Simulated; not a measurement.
# Cs2I2Ag2Cl2Pd, r2SCAN: a self-consistent calculation at fixed positions

Program: an electronic-structure code (development build), plane waves with its own PAW datasets. The cell is a crystal's, with a point defect. It was generated, and needn't be a real material.

## Input

Lengths are in Å, energies in eV and positions fractional. Keys for the starting density, mixing and convergence are left out.

```yaml
crystal:
  lattice:
    - [4.871918, -0.019784, 0.002755]
    - [2.468027, -7.789654, -0.137249]
    - [-0.004356, -0.135222, -7.803616]
  atoms:
    - { symbol: Cs, position: [0.442737, 0.179292, 0.261395] }
    - { symbol: Cs, position: [0.647645, 0.770733, 0.74204] }
    - { symbol: I, position: [0.285659, 0.400861, 0.776222] }
    - { symbol: I, position: [0.689149, 0.595342, 0.257885] }
    - { symbol: Ag, position: [0.910795, 0.214108, 0.768774] }
    - { symbol: Ag, position: [0.126351, 0.801714, 0.244941] }
    - { symbol: Cl, position: [0.983657, 0.019871, 0.509225] }
    - { symbol: Cl, position: [0.011598, 0.027439, 0.99455] }
    - { symbol: Pd, position: [0.715746, 0.405314, 0.539893] }
kpoints:
  mp_grid: { grid: [4, 3, 3], shift: [0.5, 0.5, 0.5] }
magnetization:
  spin_polarized: false
scf:
  occupations: { method: fermi_dirac, width: 0.0556 }
  lower_state_search: "off"
hamiltonian:
  pseudopotentials: { kind: paw }
  xc: r2scan
basis:
  ecutwfc: 500
```

## Result

- Free energy: -50796.2706 eV per cell, -5644.0301 eV per atom (its zero depends on the PAW datasets)
- Energy extrapolated to zero smearing: -50796.2706 eV per cell
- Valence electrons: 122
- k-points at the start of the run: 18
- Spin: not polarised

Electrons near each atom are the smooth valence density's integral over a sphere (radii in Å: Cs 1.40, I 1.40, Ag 1.40, Cl 1.28, Pd 1.40). The spheres may overlap, only waves up to 11 Å⁻¹ are summed, and the values aren't ionic charges.

| Atom | Electrons |
|---|---|
| Cs 1 | 6.70 |
| Cs 2 | 6.68 |
| I 3 | 15.13 |
| I 4 | 15.13 |
| Ag 5 | 18.38 |
| Ag 6 | 17.93 |
| Cl 7 | 6.25 |
| Cl 8 | 6.36 |
| Pd 9 | 17.44 |

Long-wave Fourier components of the smooth valence density, as its integral over the cell times exp(-iG·r), in electrons:

| h k l | d, Å | Re | Im |
|---|---|---|---|
| 0 0 1 | 7.800 | -12.8 | 4.48 |
| 0 1 0 | 7.776 | -13.1 | -11.5 |
| 0 1 1 | 5.606 | 50.5 | -0.71 |
| 0 1 -1 | 5.413 | -26.9 | 11.0 |
| 1 1 0 | 4.660 | 30.0 | -15.6 |
| 1 0 0 | 4.638 | 15.5 | 13.7 |
| 1 1 1 | 4.017 | -7.09 | 6.87 |
| 1 0 -1 | 4.007 | 8.78 | -21.5 |
| 1 1 -1 | 3.984 | -10.0 | 12.4 |
| 1 0 1 | 3.966 | 1.14 | -10.9 |
| 0 0 2 | 3.900 | -40.1 | 0.94 |
| 0 2 0 | 3.888 | -9.58 | 10.4 |
| 1 2 0 | 3.565 | 7.03 | 3.80 |
| 0 1 2 | 3.536 | 10.4 | -6.45 |

This state isn't known to be the ground state.
